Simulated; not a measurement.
# Ge4Rh4Lu4, a composed functional: a self-consistent calculation at fixed positions

Program: an electronic-structure code (development build), plane waves with its own PAW datasets. The cell is strained, with displaced atoms. It was generated, and needn't be a real material.

## Input

Lengths are in Å, energies in eV and positions fractional. Keys for the starting density, mixing and convergence are left out.

```yaml
crystal:
  lattice:
    - [6.547156, 0.035212, -0.046305]
    - [0.022039, 4.276542, 0.081832]
    - [-0.051508, 0.145438, 7.426667]
  atoms:
    - { symbol: Ge, position: [0.78134, 0.244358, 0.604143] }
    - { symbol: Ge, position: [0.715953, 0.753305, 0.113785] }
    - { symbol: Ge, position: [0.296396, 0.250949, 0.903788] }
    - { symbol: Ge, position: [0.197157, 0.762234, 0.386073] }
    - { symbol: Rh, position: [0.162362, 0.272363, 0.56806] }
    - { symbol: Rh, position: [0.355692, 0.729699, 0.064738] }
    - { symbol: Rh, position: [0.679292, 0.243766, 0.959607] }
    - { symbol: Rh, position: [0.851938, 0.726876, 0.41118] }
    - { symbol: Lu, position: [0.518612, 0.259547, 0.305894] }
    - { symbol: Lu, position: [0.99917, 0.739753, 0.816007] }
    - { symbol: Lu, position: [0.006945, 0.262773, 0.203368] }
    - { symbol: Lu, position: [0.499293, 0.727855, 0.701349] }
kpoints:
  mp_grid: { grid: [3, 4, 3], shift: [0.0, 0.5, 0.0] }
magnetization:
  spin_polarized: false
scf:
  occupations: { method: fermi_dirac }
  lower_state_search: "off"
hamiltonian:
  pseudopotentials: { kind: paw }
  xc: { exchange: r2scan, correlation: pbe }
basis:
  ecutwfc: 500
```

## Result

- Free energy: -101845.4872 eV per cell, -8487.1239 eV per atom (its zero depends on the PAW datasets)
- Energy extrapolated to zero smearing: -101845.4127 eV per cell
- Valence electrons: 224
- k-points at the start of the run: 18
- Spin: not polarised

Electrons near each atom are the smooth valence density's integral over a sphere (radii in Å: Ge 1.40, Rh 1.40, Lu 1.40). The spheres may overlap, only waves up to 11 Å⁻¹ are summed, and the values aren't ionic charges.

| Atom | Electrons |
|---|---|
| Ge 1 | 13.28 |
| Ge 2 | 13.66 |
| Ge 3 | 13.36 |
| Ge 4 | 13.48 |
| Rh 5 | 16.46 |
| Rh 6 | 16.58 |
| Rh 7 | 16.56 |
| Rh 8 | 16.66 |
| Lu 9 | 22.99 |
| Lu 10 | 22.88 |
| Lu 11 | 23.06 |
| Lu 12 | 22.89 |

Long-wave Fourier components of the smooth valence density, as the integral over the cell of the density times exp(-iG·r), in electrons:

| h k l | d, Å | Re | Im |
|---|---|---|---|
| 0 0 1 | 7.422 | 3.47 | -6.49 |
| 1 0 0 | 6.546 | 1.58 | 3.38 |
| 1 0 -1 | 4.945 | -13.6 | 3.33 |
| 1 0 1 | 4.875 | -4.62 | -1.18 |
| 0 1 0 | 4.274 | -10.6 | -0.43 |
| 0 1 1 | 3.768 | -23.7 | 2.27 |
| 0 0 2 | 3.711 | -16.4 | 3.36 |
| 0 1 -1 | 3.643 | 26.5 | 3.45 |
| 1 1 0 | 3.597 | 1.98 | 2.44 |
| 1 -1 0 | 3.561 | -1.71 | 0.63 |
| 2 0 0 | 3.273 | 17.7 | -3.36 |
| 1 1 1 | 3.269 | 4.17 | 1.69 |
| 1 -1 -1 | 3.262 | 0.89 | 0.83 |
| 1 0 -2 | 3.248 | -10.3 | -8.58 |

This state isn't known to be the ground state.
